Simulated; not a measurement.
# Yb3Au3In3, PBE: a self-consistent calculation at fixed positions

Program: an electronic-structure code (development build), plane waves with its own PAW datasets. The cell matches entry 4324384 of the Crystallography Open Database, at 1.038 times its volume per atom.

## Input

Lengths are in Å, energies in eV and positions fractional. Keys for the starting density, mixing and convergence are left out.

```yaml
crystal:
  lattice:
    - [7.80980969, 0.0, 0.0]
    - [-3.90490485, 6.76348941, 0.0]
    - [0.0, 0.0, 4.0801337]
  atoms:
    - { symbol: Yb, position: [0.40685, 0.0, 0.5] }
    - { symbol: Yb, position: [0.59315, 0.59315, 0.5] }
    - { symbol: Yb, position: [0.0, 0.40685, 0.5] }
    - { symbol: Au, position: [0.0, 0.0, 0.5] }
    - { symbol: Au, position: [0.3333, 0.6667, 0.0] }
    - { symbol: Au, position: [0.6667, 0.3333, 0.0] }
    - { symbol: In, position: [0.7416, 0.0, 0.0] }
    - { symbol: In, position: [0.2584, 0.2584, 0.0] }
    - { symbol: In, position: [0.0, 0.7416, 0.0] }
kpoints:
  mp_grid: { grid: [3, 3, 5], shift: [0.0, 0.0, 0.0] }
magnetization:
  spin_polarized: true
scf:
  occupations: { method: fermi_dirac, width: 0.055 }
hamiltonian:
  pseudopotentials: { kind: paw }
  xc: pbe
basis:
  ecutwfc: 420
```

## Result

- Free energy: -97632.8591 eV per cell, -10848.0955 eV per atom (its zero depends on the PAW datasets)
- Energy extrapolated to zero smearing: -97632.7990 eV per cell
- Valence electrons: 168
- k-points at the start of the run: 12
- Spin: collinear, with every site's spin moment under 0.01 μB

Electrons near each atom are the smooth valence density's integral over a sphere (radii in Å: Yb 1.40, Au 1.40, In 1.40). The spheres may overlap, only waves up to 11 Å⁻¹ are summed, and the values aren't ionic charges.

| Atom | Electrons |
|---|---|
| Yb 1 | 21.99 |
| Yb 2 | 21.99 |
| Yb 3 | 21.99 |
| Au 4 | 17.92 |
| Au 5 | 17.89 |
| Au 6 | 17.89 |
| In 7 | 11.48 |
| In 8 | 11.48 |
| In 9 | 11.48 |

Long-wave Fourier components of the smooth valence density, as its integral over the cell times exp(-iG·r), in electrons:

| h k l | d, Å | Re | Im |
|---|---|---|---|
| 1 -1 0 | 6.763 | -4.35 | 0.00 |
| 1 0 0 | 6.763 | -4.33 | 0.00 |
| 0 1 0 | 6.763 | -4.33 | 0.00 |
| 0 0 1 | 4.080 | -14.3 | 0.00 |
| 1 -2 0 | 3.905 | 8.43 | -18.6 |
| 2 -1 0 | 3.905 | 8.43 | 18.6 |
| 1 1 0 | 3.905 | 8.43 | -18.6 |
| 1 -1 1 | 3.494 | -6.93 | 0.00 |
| 1 -1 -1 | 3.494 | -6.93 | 0.00 |
| 0 1 1 | 3.494 | -6.92 | 0.00 |
| 0 1 -1 | 3.494 | -6.92 | 0.00 |
| 1 0 1 | 3.494 | -6.92 | 0.00 |
| 1 0 -1 | 3.494 | -6.92 | 0.00 |
| 2 -2 0 | 3.382 | 22.9 | 0.00 |

This state isn't known to be the ground state.
